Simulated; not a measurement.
# Ni4Ho2Si4Zr2Se2Ge2, PBE: a self-consistent calculation at fixed positions

Program: an electronic-structure code (development build), plane waves with its own PAW datasets. The cell is a stack of two films. It was generated, and needn't be a real material.

## Input

Lengths are in Å, energies in eV and positions fractional. Keys for the starting density, mixing and convergence are left out.

```yaml
crystal:
  lattice:
    - [3.810769, 0.012091, -0.005967]
    - [0.012091, 3.779567, -0.046845]
    - [-0.029246, -0.229585, 18.622919]
  atoms:
    - { symbol: Ni, position: [0.51732, 0.177743, 0.231492] }
    - { symbol: Ni, position: [0.002195, 0.676336, 0.501009] }
    - { symbol: Ni, position: [0.998871, 0.664479, 0.232358] }
    - { symbol: Ni, position: [0.50155, 0.154138, 0.502327] }
    - { symbol: Ho, position: [0.486268, 0.671705, 0.097572] }
    - { symbol: Ho, position: [0.991574, 0.181799, 0.365478] }
    - { symbol: Si, position: [0.994854, 0.175021, 0.156327] }
    - { symbol: Si, position: [0.499104, 0.663906, 0.426773] }
    - { symbol: Si, position: [0.977646, 0.173467, 0.039333] }
    - { symbol: Si, position: [0.497375, 0.685422, 0.308908] }
    - { symbol: Zr, position: [0.963977, 0.4749, 0.872958] }
    - { symbol: Zr, position: [0.445458, 0.988612, 0.657931] }
    - { symbol: Se, position: [0.942267, 0.479379, 0.608062] }
    - { symbol: Se, position: [0.434497, 0.983735, 0.925872] }
    - { symbol: Ge, position: [0.963851, 0.992432, 0.765573] }
    - { symbol: Ge, position: [0.430644, 0.483472, 0.765813] }
kpoints:
  mp_grid: { grid: [5, 5, 1], shift: [0.0, 0.0, 0.5] }
magnetization:
  spin_polarized: false
scf:
  occupations: { method: fermi_dirac }
  lower_state_search: "off"
hamiltonian:
  pseudopotentials: { kind: paw }
  xc: pbe
basis:
  ecutwfc: 420
```

## Result

- Free energy: -76441.1109 eV per cell, -4777.5694 eV per atom (its zero depends on the PAW datasets)
- Energy extrapolated to zero smearing: -76440.3624 eV per cell
- Valence electrons: 214
- k-points at the start of the run: 13
- Spin: not polarised

Electrons near each atom are the smooth valence density's integral over a sphere (radii in Å: Ni 1.38, Ho 1.40, Si 1.40, Zr 1.40, Se 1.40, Ge 1.40). The spheres may overlap, only waves up to 11 Å⁻¹ are summed, and the values aren't ionic charges.

| Atom | Electrons |
|---|---|
| Ni 1 | 17.93 |
| Ni 2 | 17.94 |
| Ni 3 | 17.93 |
| Ni 4 | 17.61 |
| Ho 5 | 19.12 |
| Ho 6 | 19.16 |
| Si 7 | 3.90 |
| Si 8 | 3.86 |
| Si 9 | 3.42 |
| Si 10 | 3.85 |
| Zr 11 | 10.07 |
| Zr 12 | 10.08 |
| Se 13 | 15.27 |
| Se 14 | 15.07 |
| Ge 15 | 13.25 |
| Ge 16 | 13.25 |

Long-wave Fourier components of the smooth valence density, as its integral over the cell times exp(-iG·r), in electrons:

| h k l | d, Å | Re | Im |
|---|---|---|---|
| 0 0 1 | 18.619 | -21.1 | -9.23 |
| 0 0 2 | 9.309 | -12.1 | -3.80 |
| 0 0 3 | 6.206 | -28.9 | 11.0 |
| 0 0 4 | 4.655 | 20.9 | 1.44 |
| 1 0 0 | 3.811 | 1.33 | -2.13 |
| 0 1 0 | 3.779 | 0.04 | -1.58 |
| 1 0 -1 | 3.736 | -32.3 | -6.41 |
| 1 0 1 | 3.731 | -23.9 | -6.75 |
| 0 0 5 | 3.724 | -14.6 | 0.35 |
| 0 1 -1 | 3.721 | 2.75 | 16.5 |
| 0 1 1 | 3.685 | 0.25 | 15.7 |
| 0 1 -2 | 3.532 | -18.7 | -11.0 |
| 1 0 -2 | 3.530 | -11.6 | -19.0 |
| 1 0 2 | 3.523 | -5.07 | 16.9 |

This state isn't known to be the ground state.
